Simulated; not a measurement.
# Cl8Tl2PdHg2, PBE: a self-consistent calculation at fixed positions

Program: an electronic-structure code (development build), plane waves with its own PAW datasets. The cell is a slab in vacuum. It was generated, and needn't be a real material.

## Input

Lengths are in Å, energies in eV and positions fractional. Keys for the starting density, mixing and convergence are left out.

```yaml
crystal:
  lattice:
    - [6.516687, 0.0, 0.0]
    - [-2.907522, -9.075425, 0.0]
    - [0.0, 0.0, 13.409629]
  atoms:
    - { symbol: Cl, position: [0.198065, 0.231851, 0.275475] }
    - { symbol: Cl, position: [0.495565, 0.607267, 0.322697] }
    - { symbol: Tl, position: [0.480797, 0.155473, 0.068273] }
    - { symbol: Tl, position: [0.742283, 0.778402, 0.163742] }
    - { symbol: Pd, position: [0.307498, 0.909165, 0.326329] }
    - { symbol: Cl, position: [0.444796, 0.501459, 0.062783] }
    - { symbol: Cl, position: [0.793344, 0.467726, 0.153654] }
    - { symbol: Hg, position: [0.550297, 0.297328, 0.367957] }
    - { symbol: Hg, position: [0.125716, 0.528197, 0.271098] }
    - { symbol: Cl, position: [0.703823, 0.088071, 0.259516] }
    - { symbol: Cl, position: [0.261652, 0.828384, 0.175026] }
    - { symbol: Cl, position: [0.00646, 0.794107, 0.350395] }
    - { symbol: Cl, position: [0.980206, 0.115648, 0.058394] }
kpoints:
  mp_grid: { grid: [3, 2, 1], shift: [0.0, 0.0, 0.0] }
magnetization:
  spin_polarized: false
scf:
  occupations: { method: fermi_dirac }
  lower_state_search: "off"
hamiltonian:
  pseudopotentials: { kind: paw }
  xc: pbe
basis:
  ecutwfc: 420
```

## Result

- Free energy: -66127.1186 eV per cell, -5086.7014 eV per atom (its zero depends on the PAW datasets)
- Energy extrapolated to zero smearing: -66126.9999 eV per cell
- Valence electrons: 140
- k-points at the start of the run: 4
- Spin: not polarised

Electrons near each atom are the smooth valence density's integral over a sphere (radii in Å: Cl 1.28, Tl 1.40, Pd 1.40, Hg 1.40). The spheres may overlap, only waves up to 11 Å⁻¹ are summed, and the values aren't ionic charges.

| Atom | Electrons |
|---|---|
| Cl 1 | 6.10 |
| Cl 2 | 6.20 |
| Tl 3 | 11.09 |
| Tl 4 | 11.14 |
| Pd 5 | 17.64 |
| Cl 6 | 6.08 |
| Cl 7 | 6.09 |
| Hg 8 | 18.38 |
| Hg 9 | 18.43 |
| Cl 10 | 6.09 |
| Cl 11 | 6.28 |
| Cl 12 | 6.57 |
| Cl 13 | 6.07 |

Long-wave Fourier components of the smooth valence density, as its integral over the cell times exp(-iG·r), in electrons:

| h k l | d, Å | Re | Im |
|---|---|---|---|
| 0 0 1 | 13.410 | 5.29 | -107 |
| 0 1 0 | 9.075 | -2.98 | -3.13 |
| 0 1 1 | 7.516 | 8.71 | 3.25 |
| 0 1 -1 | 7.516 | -1.67 | -6.92 |
| 0 0 2 | 6.705 | -40.4 | 11.7 |
| 1 0 0 | 6.206 | -19.4 | -14.2 |
| 1 -1 0 | 6.055 | -12.8 | -21.6 |
| 1 0 1 | 5.632 | -11.6 | 18.3 |
| 1 0 -1 | 5.632 | 16.2 | -0.09 |
| 1 -1 1 | 5.519 | -2.86 | 25.9 |
| 1 -1 -1 | 5.519 | 23.1 | -4.89 |
| 0 1 2 | 5.393 | 13.9 | -19.1 |
| 0 1 -2 | 5.393 | 2.60 | -15.7 |
| 1 0 2 | 4.554 | 6.98 | 4.88 |

This state isn't known to be the ground state.
